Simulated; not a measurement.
# F11K2Nb2, PBE: a self-consistent calculation at fixed positions

Program: an electronic-structure code (development build), plane waves with its own PAW datasets. The cell is a crystal's, with a point defect. It was generated, and needn't be a real material.

## Input

Lengths are in Å, energies in eV and positions fractional. Keys for the starting density, mixing and convergence are left out.

```yaml
crystal:
  lattice:
    - [5.048792, 0.075491, -0.076879]
    - [0.075491, 5.217179, 0.122621]
    - [-0.149158, 0.237904, 9.970654]
  atoms:
    - { symbol: F, position: [0.316894, 0.171767, 0.08284] }
    - { symbol: F, position: [0.755419, 0.89287, 0.106256] }
    - { symbol: F, position: [0.858754, 0.290234, 0.89489] }
    - { symbol: F, position: [0.67282, 0.147722, 0.603943] }
    - { symbol: F, position: [0.856134, 0.674028, 0.396433] }
    - { symbol: F, position: [0.287883, 0.920564, 0.612128] }
    - { symbol: F, position: [0.134727, 0.300602, 0.405606] }
    - { symbol: F, position: [0.322964, 0.708611, 0.251467] }
    - { symbol: F, position: [0.746785, 0.673598, 0.748307] }
    - { symbol: F, position: [0.70475, 0.265078, 0.255651] }
    - { symbol: F, position: [0.273374, 0.275607, 0.726372] }
    - { symbol: K, position: [0.506029, 0.487042, 0.020291] }
    - { symbol: K, position: [0.467781, 0.481587, 0.501395] }
    - { symbol: Nb, position: [0.038739, 0.014434, 0.225441] }
    - { symbol: Nb, position: [0.951114, 0.037079, 0.770176] }
kpoints:
  mp_grid: { grid: [4, 4, 2], shift: [0.5, 0.5, 0.0] }
magnetization:
  spin_polarized: false
scf:
  occupations: { method: fermi_dirac }
  lower_state_search: "off"
hamiltonian:
  pseudopotentials: { kind: paw }
  xc: pbe
basis:
  ecutwfc: 420
```

## Result

- Free energy: -21075.0797 eV per cell, -1405.0053 eV per atom (its zero depends on the PAW datasets)
- Energy extrapolated to zero smearing: -21074.9431 eV per cell
- Valence electrons: 121
- k-points at the start of the run: 16
- Spin: not polarised

Electrons near each atom are the smooth valence density's integral over a sphere (radii in Å: F 0.96, K 1.40, Nb 1.40). The spheres may overlap, only waves up to 11 Å⁻¹ are summed, and the values aren't ionic charges.

| Atom | Electrons |
|---|---|
| F 1 | 6.70 |
| F 2 | 6.68 |
| F 3 | 6.71 |
| F 4 | 6.59 |
| F 5 | 6.55 |
| F 6 | 6.57 |
| F 7 | 6.59 |
| F 8 | 6.62 |
| F 9 | 6.60 |
| F 10 | 6.62 |
| F 11 | 6.63 |
| K 12 | 8.06 |
| K 13 | 8.02 |
| Nb 14 | 10.84 |
| Nb 15 | 10.96 |

Long-wave Fourier components of the smooth valence density, as its integral over the cell times exp(-iG·r), in electrons:

| h k l | d, Å | Re | Im |
|---|---|---|---|
| 0 0 1 | 9.959 | -3.67 | -3.90 |
| 0 1 0 | 5.211 | 9.59 | -15.8 |
| 1 0 0 | 5.045 | 4.08 | 5.23 |
| 0 0 2 | 4.979 | -16.8 | -9.91 |
| 0 1 1 | 4.711 | 11.0 | -1.43 |
| 1 0 -1 | 4.559 | 5.88 | 6.09 |
| 0 1 -1 | 4.529 | -1.51 | -5.83 |
| 1 0 1 | 4.445 | -5.01 | 6.69 |
| 0 1 2 | 3.690 | -16.2 | -23.2 |
| 1 1 0 | 3.681 | 14.2 | -3.08 |
| 1 0 -2 | 3.601 | -11.6 | -20.4 |
| 1 -1 0 | 3.571 | 24.9 | 0.41 |
| 0 1 -2 | 3.517 | -19.3 | 17.0 |
| 1 0 2 | 3.490 | -26.1 | 15.5 |

This state isn't known to be the ground state.
